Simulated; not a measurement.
# Br2Ba2H2, r2SCAN: a self-consistent calculation at fixed positions

Program: an electronic-structure code (development build), plane waves with its own PAW datasets. The cell matches entry 1534959 of the Crystallography Open Database, at 0.977 times its volume per atom.

## Input

Lengths are in Å, energies in eV and positions fractional. Keys for the starting density, mixing and convergence are left out.

```yaml
crystal:
  lattice:
    - [4.4975304, 0.0, 0.0]
    - [0.0, 4.4975304, 0.0]
    - [0.0, 0.0, 7.33379296]
  atoms:
    - { symbol: Br, position: [0.25, 0.25, 0.6556] }
    - { symbol: Br, position: [0.75, 0.75, 0.3444] }
    - { symbol: Ba, position: [0.25, 0.25, 0.196] }
    - { symbol: Ba, position: [0.75, 0.75, 0.804] }
    - { symbol: H, position: [0.75, 0.25, 0.0] }
    - { symbol: H, position: [0.25, 0.75, 0.0] }
kpoints:
  mp_grid: { grid: [4, 4, 3], shift: [0.5, 0.5, 0.5] }
magnetization:
  spin_polarized: false
scf:
  occupations: { method: methfessel_paxton, width: 0.0148 }
  lower_state_search: "off"
hamiltonian:
  pseudopotentials: { kind: paw }
  xc: r2scan
basis:
  ecutwfc: 500
```

## Result

- Free energy: -17556.5377 eV per cell, -2926.0896 eV per atom (its zero depends on the PAW datasets)
- Energy extrapolated to zero smearing: -17556.5377 eV per cell
- Valence electrons: 36
- k-points at the start of the run: 6
- Spin: not polarised

Electrons near each atom are the smooth valence density's integral over a sphere (radii in Å: Br 1.40, Ba 1.40, H 0.66). The spheres may overlap, only waves up to 11 Å⁻¹ are summed, and the values aren't ionic charges.

| Atom | Electrons |
|---|---|
| Br 1 | 6.15 |
| Br 2 | 6.15 |
| Ba 3 | 7.34 |
| Ba 4 | 7.34 |
| H 5 | 0.66 |
| H 6 | 0.66 |

Long-wave Fourier components of the smooth valence density, as its integral over the cell times exp(-iG·r), in electrons:

| h k l | d, Å | Re | Im |
|---|---|---|---|
| 0 0 1 | 7.334 | 0.59 | 0.00 |
| 0 1 1 | 3.834 | -2.39 | 0.00 |
| 0 1 -1 | 3.834 | 2.39 | 0.00 |
| 1 0 1 | 3.834 | -2.39 | 0.00 |
| 1 0 -1 | 3.834 | 2.39 | 0.00 |
| 0 0 2 | 3.667 | -8.29 | 0.00 |
| 1 1 0 | 3.180 | -12.3 | 0.00 |
| 1 -1 0 | 3.180 | 12.3 | 0.00 |
| 1 1 1 | 2.918 | 2.59 | 0.00 |
| 1 1 -1 | 2.918 | 2.59 | 0.00 |
| 1 -1 1 | 2.918 | -2.59 | 0.00 |
| 1 -1 -1 | 2.918 | -2.59 | 0.00 |
| 0 1 2 | 2.842 | -8.69 | 0.00 |
| 0 1 -2 | 2.842 | 8.69 | 0.00 |

This state isn't known to be the ground state.
